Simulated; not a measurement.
# N4Al8C3, a composed functional: a self-consistent calculation at fixed positions

Program: an electronic-structure code (development build), plane waves with its own PAW datasets. The cell is strained, with displaced atoms. It was generated, and needn't be a real material.

## Input

Lengths are in Å, energies in eV and positions fractional. Keys for the starting density, mixing and convergence are left out.

```yaml
crystal:
  lattice:
    - [3.244663, -0.011083, 0.016566]
    - [-1.63193, 2.773149, -0.015885]
    - [0.101103, -1.89525, 18.55082]
  atoms:
    - { symbol: "N", position: [0.120372, 0.271098, 0.286935] }
    - { symbol: "N", position: [0.929, 0.752467, 0.70229] }
    - { symbol: Al, position: [0.077455, 0.223528, 0.443893] }
    - { symbol: Al, position: [0.843847, 0.672805, 0.55033] }
    - { symbol: "N", position: [0.642858, 0.453137, 0.177739] }
    - { symbol: "N", position: [0.332672, 0.575752, 0.839681] }
    - { symbol: Al, position: [0.860983, 0.676824, 0.319456] }
    - { symbol: Al, position: [0.209174, 0.477955, 0.670185] }
    - { symbol: C, position: [0.827003, 0.601001, 0.436224] }
    - { symbol: C, position: [0.143982, 0.350757, 0.568219] }
    - { symbol: Al, position: [0.652321, 0.341434, 0.056317] }
    - { symbol: Al, position: [0.252898, 0.631373, 0.951142] }
    - { symbol: Al, position: [0.116659, 0.167006, 0.181439] }
    - { symbol: Al, position: [0.928093, 0.870681, 0.812939] }
    - { symbol: C, position: [0.949167, 0.938162, 9.1e-05] }
kpoints:
  mp_grid: { grid: [6, 6, 1], shift: [0.0, 0.0, 0.0] }
magnetization:
  spin_polarized: false
scf:
  occupations: { method: fermi_dirac }
  lower_state_search: "off"
hamiltonian:
  pseudopotentials: { kind: paw }
  xc: { exchange: { rpbe: 0.25, pbe: 0.75 }, correlation: pbesol }
basis:
  ecutwfc: 420
```

## Result

- Free energy: -6623.0017 eV per cell, -441.5334 eV per atom (its zero depends on the PAW datasets)
- Energy extrapolated to zero smearing: -6622.9497 eV per cell
- Valence electrons: 56
- k-points at the start of the run: 20
- Spin: not polarised

Electrons near each atom are the smooth valence density's integral over a sphere (radii in Å: N 1.02, Al 1.40, C 1.06). The spheres may overlap, only waves up to 11 Å⁻¹ are summed, and the values aren't ionic charges.

| Atom | Electrons |
|---|---|
| N 1 | 5.08 |
| N 2 | 5.09 |
| Al 3 | 3.53 |
| Al 4 | 3.42 |
| N 5 | 5.14 |
| N 6 | 5.05 |
| Al 7 | 2.94 |
| Al 8 | 3.54 |
| C 9 | 4.21 |
| C 10 | 4.24 |
| Al 11 | 2.51 |
| Al 12 | 2.76 |
| Al 13 | 4.14 |
| Al 14 | 3.09 |
| C 15 | 4.02 |

Long-wave Fourier components of the smooth valence density, as its integral over the cell times exp(-iG·r), in electrons:

| h k l | d, Å | Re | Im |
|---|---|---|---|
| 0 0 1 | 18.545 | -1.44 | -0.52 |
| 0 0 2 | 9.272 | -2.84 | -0.54 |
| 0 0 3 | 6.182 | -1.04 | 2.22 |
| 0 0 4 | 4.636 | 3.52 | 1.34 |
| 0 0 5 | 3.709 | 2.96 | -2.83 |
| 0 0 6 | 3.091 | 6.28 | -1.68 |
| 1 -1 0 | 2.802 | 8.95 | -0.42 |
| 1 -1 1 | 2.796 | -1.62 | -1.11 |
| 1 0 0 | 2.788 | 7.73 | -0.34 |
| 1 0 -1 | 2.775 | -7.16 | -1.19 |
| 0 1 -1 | 2.765 | 10.2 | 0.60 |
| 0 1 0 | 2.752 | -8.27 | 1.10 |
| 1 -1 -1 | 2.746 | 2.86 | 2.07 |
| 1 0 1 | 2.739 | -1.15 | 1.18 |

This state isn't known to be the ground state.
